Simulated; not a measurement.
# Nb4Ni4Au4, r2SCAN: a self-consistent calculation at fixed positions

Program: an electronic-structure code (development build), plane waves with its own PAW datasets. The cell is a known structure type with other elements put in, then strained and with its atoms displaced. It was generated, and needn't be a real material.

## Input

Lengths are in Å, energies in eV and positions fractional. Keys for the starting density, mixing and convergence are left out.

```yaml
crystal:
  lattice:
    - [6.523849, -0.045228, -0.099883]
    - [-0.027007, 3.823175, -0.016731]
    - [-0.114225, -0.032041, 7.654339]
  atoms:
    - { symbol: Nb, position: [0.018325, 0.243689, 0.671778] }
    - { symbol: Nb, position: [0.478391, 0.782287, 0.17073] }
    - { symbol: Nb, position: [0.510893, 0.246758, 0.809842] }
    - { symbol: Nb, position: [0.971862, 0.774018, 0.33341] }
    - { symbol: Ni, position: [0.166477, 0.256293, 0.06037] }
    - { symbol: Ni, position: [0.337483, 0.734429, 0.578975] }
    - { symbol: Ni, position: [0.670355, 0.247367, 0.453315] }
    - { symbol: Ni, position: [0.838138, 0.735435, 0.938495] }
    - { symbol: Au, position: [0.260094, 0.248198, 0.403432] }
    - { symbol: Au, position: [0.208363, 0.76419, 0.858567] }
    - { symbol: Au, position: [0.78279, 0.230452, 0.114597] }
    - { symbol: Au, position: [0.710036, 0.738284, 0.600643] }
kpoints:
  mp_grid: { grid: [3, 5, 3], shift: [0.5, 0.5, 0.5] }
magnetization:
  spin_polarized: false
scf:
  occupations: { method: fermi_dirac }
  lower_state_search: "off"
hamiltonian:
  pseudopotentials: { kind: paw }
  xc: r2scan
basis:
  ecutwfc: 500
```

## Result

- Free energy: -94286.2321 eV per cell, -7857.1860 eV per atom (its zero depends on the PAW datasets)
- Energy extrapolated to zero smearing: -94286.0190 eV per cell
- Valence electrons: 200
- k-points at the start of the run: 23
- Spin: not polarised

Electrons near each atom are the smooth valence density's integral over a sphere (radii in Å: Nb 1.40, Ni 1.38, Au 1.40). The spheres may overlap, only waves up to 11 Å⁻¹ are summed, and the values aren't ionic charges.

| Atom | Electrons |
|---|---|
| Nb 1 | 11.28 |
| Nb 2 | 11.01 |
| Nb 3 | 11.12 |
| Nb 4 | 11.19 |
| Ni 5 | 17.73 |
| Ni 6 | 18.22 |
| Ni 7 | 18.21 |
| Ni 8 | 17.87 |
| Au 9 | 18.28 |
| Au 10 | 18.38 |
| Au 11 | 18.25 |
| Au 12 | 18.45 |

Long-wave Fourier components of the smooth valence density, as its integral over the cell times exp(-iG·r), in electrons:

| h k l | d, Å | Re | Im |
|---|---|---|---|
| 0 0 1 | 7.652 | -5.46 | 6.52 |
| 1 0 0 | 6.521 | 2.89 | -0.18 |
| 1 0 -1 | 5.039 | 16.1 | 2.80 |
| 1 0 1 | 4.891 | 26.1 | -2.44 |
| 0 0 2 | 3.826 | 30.9 | -5.58 |
| 0 1 0 | 3.823 | 2.40 | -0.42 |
| 0 1 -1 | 3.432 | 30.3 | 4.21 |
| 0 1 1 | 3.408 | -26.5 | -3.40 |
| 1 0 -2 | 3.344 | -10.0 | -0.08 |
| 1 -1 0 | 3.318 | 1.10 | 1.96 |
| 1 1 0 | 3.278 | -0.61 | -1.68 |
| 2 0 0 | 3.261 | -45.0 | -2.78 |
| 1 0 2 | 3.257 | 11.3 | 13.8 |
| 1 -1 -1 | 3.053 | 0.37 | 0.45 |

This state isn't known to be the ground state.
